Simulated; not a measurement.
# CuO2Ca2Br2, PBEsol with spin-orbit coupling: a self-consistent calculation at fixed positions

Program: an electronic-structure code (development build), plane waves with its own PAW datasets. The cell is strained, with displaced atoms. It was generated, and needn't be a real material.

## Input

Lengths are in Å, energies in eV and positions fractional. Keys for the starting density, mixing and convergence are left out.

```yaml
crystal:
  lattice:
    - [-0.001594, 3.947366, 0.03262]
    - [3.9354, -0.001594, 0.010304]
    - [1.943948, 1.900222, -8.859636]
  atoms:
    - { symbol: Cu, position: [0.00928, 0.992283, 0.998074], spin: 1, spin_axis: [0.20976, 0.20505, -0.95601] }
    - { symbol: O, position: [0.513713, 0.996467, 0.999494] }
    - { symbol: O, position: [0.011189, 0.510364, 0.997293] }
    - { symbol: Ca, position: [0.411782, 0.412103, 0.188951] }
    - { symbol: Ca, position: [0.580339, 0.587214, 0.823603] }
    - { symbol: Br, position: [0.183241, 0.176182, 0.657832] }
    - { symbol: Br, position: [0.824411, 0.829898, 0.336985] }
kpoints:
  mp_grid: { grid: [5, 5, 2], shift: [0.5, 0.5, 0.5] }
magnetization:
  noncollinear: true
  spin_orbit: true
scf:
  occupations: { method: fermi_dirac }
hamiltonian:
  pseudopotentials: { kind: paw_fr }
  xc: pbesol
basis:
  ecutwfc: 420
```

## Result

- Free energy: -16780.3425 eV per cell, -2397.1918 eV per atom (its zero depends on the PAW datasets)
- Energy extrapolated to zero smearing: -16780.3169 eV per cell
- Valence electrons: 65
- k-points at the start of the run: 50
- Spin: spinor wavefunctions, with every site's spin moment under 0.01 μB

Electrons near each atom are the smooth valence density's integral over a sphere (radii in Å: Cu 1.40, O 0.95, Ca 1.40, Br 1.40). The spheres may overlap, only waves up to 11 Å⁻¹ are summed, and the values aren't ionic charges.

| Atom | Electrons |
|---|---|
| Cu 1 | 19.05 |
| O 2 | 5.62 |
| O 3 | 5.63 |
| Ca 4 | 8.39 |
| Ca 5 | 8.44 |
| Br 6 | 6.08 |
| Br 7 | 6.09 |

Long-wave Fourier components of the smooth valence density, as its integral over the cell times exp(-iG·r), in electrons:

| h k l | d, Å | Re | Im |
|---|---|---|---|
| 0 0 1 | 8.880 | 30.7 | -0.04 |
| 0 0 2 | 4.440 | 13.7 | 1.22 |
| 1 0 0 | 3.866 | 7.87 | -1.22 |
| 0 1 0 | 3.846 | 8.31 | 1.12 |
| 1 0 1 | 3.840 | 9.42 | -0.46 |
| 0 1 1 | 3.838 | 8.96 | 1.73 |
| 1 0 -1 | 3.309 | 9.43 | -0.69 |
| 0 1 -1 | 3.285 | 9.73 | 1.34 |
| 0 1 2 | 3.269 | 10.2 | 1.11 |
| 1 0 2 | 3.259 | 10.6 | -0.50 |
| 0 0 3 | 2.960 | 18.1 | 2.33 |
| 1 -1 0 | 2.788 | 20.8 | -0.79 |
| 1 1 1 | 2.786 | 20.8 | 0.54 |
| 1 1 0 | 2.670 | 7.64 | 0.93 |

This state isn't known to be the ground state.
